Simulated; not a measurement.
# Pd2Cu2Se10Eu2, a composed functional: a self-consistent calculation at fixed positions

Program: an electronic-structure code (development build), plane waves with its own PAW datasets. The cell is a known structure type with other elements put in, then strained and with its atoms displaced. It was generated, and needn't be a real material.

## Input

Lengths are in Å, energies in eV and positions fractional. Keys for the starting density, mixing and convergence are left out.

```yaml
crystal:
  lattice:
    - [6.242539, 0.052686, 0.0488]
    - [0.061229, 7.156612, 0.088166]
    - [-1.840942, 0.090495, 8.895884]
  atoms:
    - { symbol: Pd, position: [0.498706, 0.000342, 0.498093] }
    - { symbol: Pd, position: [0.505989, 0.497814, 0.498154] }
    - { symbol: Cu, position: [0.11619, 0.251697, 0.611008] }
    - { symbol: Cu, position: [0.894468, 0.746196, 0.390296] }
    - { symbol: Se, position: [0.72648, 0.25513, 0.636972] }
    - { symbol: Se, position: [0.276648, 0.750387, 0.364537] }
    - { symbol: Se, position: [0.71244, 0.25224, 0.891215] }
    - { symbol: Se, position: [0.293859, 0.751219, 0.107357] }
    - { symbol: Se, position: [0.036986, 0.747572, 0.659826] }
    - { symbol: Se, position: [0.957308, 0.248918, 0.342483] }
    - { symbol: Se, position: [0.304077, 0.984893, 0.714863] }
    - { symbol: Se, position: [0.687382, 0.48079, 0.286904] }
    - { symbol: Se, position: [0.690979, 0.010918, 0.284711] }
    - { symbol: Se, position: [0.313688, 0.511841, 0.715356] }
    - { symbol: Eu, position: [0.249377, 0.246975, 0.04995] }
    - { symbol: Eu, position: [0.746696, 0.749581, 0.949061] }
kpoints:
  mp_grid: { grid: [3, 3, 2], shift: [0.0, 0.5, 0.5] }
magnetization:
  spin_polarized: false
scf:
  occupations: { method: fermi_dirac }
  lower_state_search: "off"
hamiltonian:
  pseudopotentials: { kind: paw }
  xc: { exchange: { rpbe: 0.64, rpw86: 0.36 }, correlation: vwn5 }
basis:
  ecutwfc: 420
```

## Result

- Free energy: -100402.7523 eV per cell, -6275.1720 eV per atom (its zero depends on the PAW datasets)
- Energy extrapolated to zero smearing: -100402.3071 eV per cell
- Valence electrons: 268
- k-points at the start of the run: 9
- Spin: not polarised

Electrons near each atom are the smooth valence density's integral over a sphere (radii in Å: Pd 1.40, Cu 1.40, Se 1.40, Eu 1.40). The spheres may overlap, only waves up to 11 Å⁻¹ are summed, and the values aren't ionic charges.

| Atom | Electrons |
|---|---|
| Pd 1 | 17.40 |
| Pd 2 | 17.51 |
| Cu 3 | 18.72 |
| Cu 4 | 18.69 |
| Se 5 | 15.26 |
| Se 6 | 15.23 |
| Se 7 | 15.06 |
| Se 8 | 15.04 |
| Se 9 | 15.13 |
| Se 10 | 15.16 |
| Se 11 | 15.15 |
| Se 12 | 15.22 |
| Se 13 | 15.15 |
| Se 14 | 15.16 |
| Eu 15 | 14.66 |
| Eu 16 | 14.66 |

Long-wave Fourier components of the smooth valence density, as its integral over the cell times exp(-iG·r), in electrons:

| h k l | d, Å | Re | Im |
|---|---|---|---|
| 0 0 1 | 8.908 | -58.9 | 0.17 |
| 0 1 0 | 7.154 | -0.95 | -0.54 |
| 1 0 0 | 6.122 | -10.5 | 0.13 |
| 0 1 1 | 5.645 | 25.3 | -0.56 |
| 1 0 -1 | 5.580 | -26.7 | -1.09 |
| 0 1 -1 | 5.514 | -23.1 | 1.28 |
| 1 1 0 | 4.702 | 16.8 | -1.73 |
| 1 0 1 | 4.640 | 21.1 | 0.68 |
| 1 -1 0 | 4.603 | -15.7 | -1.97 |
| 0 0 2 | 4.454 | -0.83 | 1.28 |
| 1 1 -1 | 4.409 | 1.29 | -0.05 |
| 1 -1 -1 | 4.390 | -2.02 | 0.61 |
| 1 0 -2 | 3.991 | 41.9 | 0.17 |
| 1 1 1 | 3.945 | -17.0 | -1.03 |

A later search on this cell and these settings reached a state 1.2 meV per atom lower, so the state above isn't the ground state.
